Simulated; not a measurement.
# RuNaO2, r2SCAN: a self-consistent calculation at fixed positions

Program: an electronic-structure code (development build), plane waves with its own PAW datasets. The cell is strained, with displaced atoms. It was generated, and needn't be a real material.

## Input

Lengths are in Å, energies in eV and positions fractional. Keys for the starting density, mixing and convergence are left out.

```yaml
crystal:
  lattice:
    - [1.517095, 2.622455, 0.00826]
    - [-1.518699, 2.623381, 0.004898]
    - [0.006658, -1.734773, 5.552062]
  atoms:
    - { symbol: Ru, position: [0.430836, 0.564482, 0.46688] }
    - { symbol: Na, position: [0.979626, 0.022602, 0.982639] }
    - { symbol: O, position: [0.25068, 0.203848, 0.683624] }
    - { symbol: O, position: [0.778459, 0.724533, 0.287522] }
kpoints:
  mp_grid: { grid: [7, 7, 3], shift: [0.0, 0.0, 0.5] }
magnetization:
  spin_polarized: false
scf:
  occupations: { method: fermi_dirac }
  lower_state_search: "off"
hamiltonian:
  pseudopotentials: { kind: paw }
  xc: r2scan
basis:
  ecutwfc: 500
```

## Result

- Free energy: -8515.4447 eV per cell, -2128.8612 eV per atom (its zero depends on the PAW datasets)
- Energy extrapolated to zero smearing: -8515.3790 eV per cell
- Valence electrons: 37
- k-points at the start of the run: 74
- Spin: not polarised

Electrons near each atom are the smooth valence density's integral over a sphere (radii in Å: Ru 1.40, Na 1.40, O 0.95). The spheres may overlap, only waves up to 11 Å⁻¹ are summed, and the values aren't ionic charges.

| Atom | Electrons |
|---|---|
| Ru 1 | 15.77 |
| Na 2 | 8.44 |
| O 3 | 5.73 |
| O 4 | 5.83 |

Long-wave Fourier components of the smooth valence density, as the integral over the cell of the density times exp(-iG·r), in electrons:

| h k l | d, Å | Re | Im |
|---|---|---|---|
| 0 0 1 | 5.556 | -8.83 | -2.21 |
| 0 0 2 | 2.778 | 7.65 | 3.76 |
| 1 0 0 | 2.597 | -0.67 | -2.77 |
| 0 1 0 | 2.596 | -0.95 | 2.49 |
| 1 1 -1 | 2.589 | -0.61 | 0.78 |
| 0 1 -1 | 2.506 | 4.95 | -7.18 |
| 1 1 0 | 2.506 | 6.54 | -0.89 |
| 1 0 -1 | 2.502 | 6.48 | 3.33 |
| 1 0 1 | 2.227 | 17.4 | 5.46 |
| 0 1 1 | 2.224 | 18.6 | 0.47 |
| 1 1 -2 | 2.215 | 17.9 | -4.18 |
| 1 1 1 | 2.066 | 2.15 | -0.30 |
| 0 1 -2 | 2.063 | 4.41 | 2.71 |
| 1 0 -2 | 2.059 | 2.46 | -1.53 |

This state isn't known to be the ground state.
